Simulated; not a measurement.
# Na, a composed functional: a self-consistent calculation at fixed positions

Program: an electronic-structure code (development build), plane waves with its own PAW datasets. The system is an isolated atom, molecule or cluster in a periodic box.

## Input

Lengths are in Å, energies in eV and positions fractional. Keys for the starting density, mixing and convergence are left out.

```yaml
crystal:
  lattice:
    - [10.871289, 0.0, 0.0]
    - [0.0, 8.826952, 0.0]
    - [0.0, 0.0, 10.917674]
  atoms:
    - { symbol: Na, position: [0.794718, 0.099666, 0.101476] }
kpoints:
  mp_grid: { grid: [1, 1, 1], shift: [0.0, 0.0, 0.0] }
magnetization:
  spin_polarized: false
scf:
  occupations: { method: fermi_dirac }
  lower_state_search: "off"
hamiltonian:
  pseudopotentials: { kind: paw }
  xc: { exchange: slater, correlation: pbe }
basis:
  ecutwfc: 420
```

## Result

- Free energy: -1453.4651 eV per cell, -1453.4651 eV per atom (its zero depends on the PAW datasets)
- Energy extrapolated to zero smearing: -1453.3958 eV per cell
- Valence electrons: 9
- k-points at the start of the run: 1
- Spin: not polarised

Electrons near each atom are the smooth valence density's integral over a sphere (radii in Å: Na 1.40). The spheres may overlap, only waves up to 11 Å⁻¹ are summed, and the values aren't ionic charges.

| Atom | Electrons |
|---|---|
| Na 1 | 8.14 |

Long-wave Fourier components of the smooth valence density, as its integral over the cell times exp(-iG·r), in electrons:

| h k l | d, Å | Re | Im |
|---|---|---|---|
| 0 0 1 | 10.918 | 6.92 | -5.12 |
| 1 0 0 | 10.871 | 2.39 | 8.26 |
| 0 1 0 | 8.827 | 6.80 | -4.92 |
| 1 0 1 | 7.704 | 6.59 | 5.03 |
| 1 0 -1 | 7.704 | -2.90 | 7.77 |
| 0 1 1 | 6.864 | 2.46 | -7.76 |
| 0 1 -1 | 6.864 | 8.13 | 0.09 |
| 1 1 0 | 6.853 | 6.40 | 5.01 |
| 1 -1 0 | 6.853 | -2.75 | 7.65 |
| 1 1 1 | 5.804 | 7.91 | 0.21 |
| 1 1 -1 | 5.804 | 2.11 | 7.63 |
| 1 -1 1 | 5.804 | 2.28 | 7.58 |
| 1 -1 -1 | 5.804 | -6.58 | 4.39 |
| 0 0 2 | 5.459 | 2.28 | -7.50 |

This state isn't known to be the ground state.
